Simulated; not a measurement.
# Ba2B2Cd2, HSE06: a self-consistent calculation at fixed positions

Program: an electronic-structure code (development build), plane waves with its own PAW datasets. The cell is a known structure type with other elements put in, at an estimated volume. It was generated, and needn't be a real material.

## Input

Lengths are in Å, energies in eV and positions fractional. Keys for the starting density, mixing and convergence are left out.

```yaml
crystal:
  lattice:
    - [4.481109, 0.0, 0.0]
    - [-2.240554, 3.880758, 0.0]
    - [0.0, 0.0, 8.962218]
  atoms:
    - { symbol: Ba, position: [0.0, 0.0, 0.0] }
    - { symbol: Ba, position: [0.0, 0.0, 0.5] }
    - { symbol: B, position: [0.3333, 0.6667, 0.75] }
    - { symbol: B, position: [0.6666, 0.3333, 0.25] }
    - { symbol: Cd, position: [0.3333, 0.6667, 0.25] }
    - { symbol: Cd, position: [0.6666, 0.3333, 0.75] }
kpoints:
  mp_grid: { grid: [3, 3, 1], shift: [0, 0, 0] }
magnetization:
  spin_polarized: false
scf:
  occupations: { method: fermi_dirac }
hamiltonian:
  pseudopotentials: { kind: paw }
  xc: hse06
basis:
  ecutwfc: 420
```

## Result

The hybrid ran on the mesh above. Its free energy and density were then corrected to a 5×5×2 mesh, by adding the change that a PBE run showed between the two meshes.

- Free energy: -28733.7240 eV per cell, -4788.9540 eV per atom (its zero depends on the PAW datasets)
- Valence electrons: 66
- k-points at the start of the run: 4
- Spin: not polarised

Electrons near each atom are the smooth valence density's integral over a sphere (radii in Å: Ba 1.40, B 1.15, Cd 1.40). The spheres may overlap, only waves up to 11 Å⁻¹ are summed, and the values aren't ionic charges.

| Atom | Electrons |
|---|---|
| Ba 1 | 7.37 |
| Ba 2 | 7.37 |
| B 3 | 2.25 |
| B 4 | 2.25 |
| Cd 5 | 18.81 |
| Cd 6 | 18.81 |

Long-wave Fourier components of the smooth valence density, as its integral over the cell times exp(-iG·r), in electrons:

| h k l | d, Å | Re | Im |
|---|---|---|---|
| 0 0 2 | 4.481 | -25.8 | 0.00 |
| 0 1 0 | 3.881 | -7.43 | 0.00 |
| 1 0 0 | 3.881 | -7.43 | -0.01 |
| 1 -1 0 | 3.881 | -7.43 | -0.01 |
| 0 1 1 | 3.561 | 22.8 | 0.00 |
| 0 1 -1 | 3.561 | -22.8 | 0.00 |
| 1 0 1 | 3.561 | -22.8 | -0.01 |
| 1 0 -1 | 3.561 | 22.8 | 0.01 |
| 1 -1 1 | 3.561 | 22.8 | 0.01 |
| 1 -1 -1 | 3.561 | -22.8 | -0.01 |
| 0 1 2 | 2.934 | 21.1 | 0.00 |
| 0 1 -2 | 2.934 | 21.1 | 0.00 |
| 1 0 2 | 2.934 | 21.1 | 0.00 |
| 1 0 -2 | 2.934 | 21.1 | 0.00 |

This state isn't known to be the ground state.
